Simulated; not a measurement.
# Mo3H6, r2SCAN: a self-consistent calculation at fixed positions

Program: an electronic-structure code (development build), plane waves with its own PAW datasets. The cell is a slab in vacuum. It was generated, and needn't be a real material.

## Input

Lengths are in Å, energies in eV and positions fractional. Keys for the starting density, mixing and convergence are left out.

```yaml
crystal:
  lattice:
    - [3.040648, 0.0, 0.0]
    - [-1.541237, -2.605155, 0.0]
    - [0.0, 0.0, 15.93455]
  atoms:
    - { symbol: Mo, position: [0.948775, 0.012527, 0.012673] }
    - { symbol: Mo, position: [0.661976, 0.421907, 0.177022] }
    - { symbol: Mo, position: [0.360924, 0.797442, 0.343861] }
    - { symbol: H, position: [0.599435, 0.356229, 0.054468] }
    - { symbol: H, position: [0.318521, 0.722096, 0.217493] }
    - { symbol: H, position: [0.018558, 0.100068, 0.364906] }
    - { symbol: H, position: [0.012506, 0.086027, 0.133826] }
    - { symbol: H, position: [0.655017, 0.418435, 0.292292] }
    - { symbol: H, position: [0.387863, 0.771421, 0.45546] }
kpoints:
  mp_grid: { grid: [7, 7, 1], shift: [0.0, 0.0, 0.0] }
magnetization:
  spin_polarized: false
scf:
  occupations: { method: fermi_dirac, width: 0.1134 }
  lower_state_search: "off"
hamiltonian:
  pseudopotentials: { kind: paw }
  xc: r2scan
basis:
  ecutwfc: 500
```

## Result

- Free energy: -14994.9044 eV per cell, -1666.1005 eV per atom (its zero depends on the PAW datasets)
- Energy extrapolated to zero smearing: -14994.8062 eV per cell
- Valence electrons: 48
- k-points at the start of the run: 25
- Spin: not polarised

Electrons near each atom are the smooth valence density's integral over a sphere (radii in Å: Mo 1.40, H 0.66). The spheres may overlap, only waves up to 11 Å⁻¹ are summed, and the values aren't ionic charges.

| Atom | Electrons |
|---|---|
| Mo 1 | 12.53 |
| Mo 2 | 12.99 |
| Mo 3 | 12.93 |
| H 4 | 0.79 |
| H 5 | 0.79 |
| H 6 | 0.82 |
| H 7 | 0.79 |
| H 8 | 0.79 |
| H 9 | 0.62 |

Long-wave Fourier components of the smooth valence density, as its integral over the cell times exp(-iG·r), in electrons:

| h k l | d, Å | Re | Im |
|---|---|---|---|
| 0 0 1 | 15.935 | 12.0 | -28.6 |
| 0 0 2 | 7.967 | -0.33 | -0.37 |
| 0 0 3 | 5.311 | 10.9 | -3.85 |
| 0 0 4 | 3.984 | -0.21 | -0.68 |
| 0 0 5 | 3.187 | 11.9 | 9.41 |
| 0 0 6 | 2.656 | 18.3 | -8.15 |
| 1 -1 0 | 2.635 | 0.48 | -1.44 |
| 1 0 0 | 2.617 | -1.92 | 2.38 |
| 0 1 0 | 2.605 | 2.58 | 2.42 |
| 1 -1 1 | 2.600 | 6.24 | 1.31 |
| 1 -1 -1 | 2.600 | 13.1 | -6.34 |
| 1 0 1 | 2.582 | 7.63 | 13.5 |
| 1 0 -1 | 2.582 | 5.89 | 1.65 |
| 0 1 1 | 2.571 | 4.52 | -3.04 |

This state isn't known to be the ground state.
